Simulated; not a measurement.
# Au2Rb2Se2, r2SCAN: a self-consistent calculation at fixed positions

Program: an electronic-structure code (development build), plane waves with its own PAW datasets. The cell is a known structure type with other elements put in, at an estimated volume, with no exact symmetry. It was generated, and needn't be a real material.

## Input

Lengths are in Å, energies in eV and positions fractional. Keys for the starting density, mixing and convergence are left out.

```yaml
crystal:
  lattice:
    - [3.50533018, 4.02489352, 0.00063401]
    - [3.4375877, -3.9697536, 0.05333045]
    - [-0.05366189, 0.04265282, -6.7846265]
  atoms:
    - { symbol: Au, position: [0.004825, 0.99363, 0.993938] }
    - { symbol: Au, position: [0.980443, 0.001604, 0.494967] }
    - { symbol: Rb, position: [0.354072, 0.628878, 0.752953] }
    - { symbol: Rb, position: [0.629842, 0.368924, 0.234476] }
    - { symbol: Se, position: [0.815864, 0.208659, 0.757945] }
    - { symbol: Se, position: [0.19742, 0.797093, 0.236181] }
kpoints:
  mp_grid: { grid: [4, 4, 3], shift: [0.5, 0.5, 0.0] }
magnetization:
  spin_polarized: false
scf:
  occupations: { method: fermi_dirac }
  lower_state_search: "off"
hamiltonian:
  pseudopotentials: { kind: paw }
  xc: r2scan
basis:
  ecutwfc: 500
```

## Result

- Free energy: -43843.9100 eV per cell, -7307.3183 eV per atom (its zero depends on the PAW datasets)
- Energy extrapolated to zero smearing: -43843.9100 eV per cell
- Valence electrons: 88
- k-points at the start of the run: 24
- Spin: not polarised

Electrons near each atom are the smooth valence density's integral over a sphere (radii in Å: Au 1.40, Rb 1.40, Se 1.40). The spheres may overlap, only waves up to 11 Å⁻¹ are summed, and the values aren't ionic charges.

| Atom | Electrons |
|---|---|
| Au 1 | 18.13 |
| Au 2 | 18.00 |
| Rb 3 | 7.47 |
| Rb 4 | 7.46 |
| Se 5 | 15.42 |
| Se 6 | 15.35 |

Long-wave Fourier components of the smooth valence density, as the integral over the cell of the density times exp(-iG·r), in electrons:

| h k l | d, Å | Re | Im |
|---|---|---|---|
| 0 0 1 | 6.784 | 2.88 | 0.17 |
| 1 0 0 | 5.285 | 33.7 | 0.62 |
| 0 1 0 | 5.199 | 30.7 | 0.28 |
| 1 0 -1 | 4.176 | 15.5 | -3.93 |
| 0 1 -1 | 4.168 | -16.5 | 1.27 |
| 1 0 1 | 4.162 | -15.0 | -0.85 |
| 0 1 1 | 4.086 | 16.4 | 0.43 |
| 1 -1 0 | 3.997 | 6.81 | 1.32 |
| 1 1 0 | 3.471 | 59.3 | 0.77 |
| 1 -1 1 | 3.463 | -25.1 | -3.31 |
| 1 -1 -1 | 3.424 | 22.4 | -3.26 |
| 0 0 2 | 3.392 | -7.13 | 0.20 |
| 1 1 -1 | 3.110 | 0.40 | -1.26 |
| 1 1 1 | 3.070 | 3.74 | -1.27 |

This state isn't known to be the ground state.
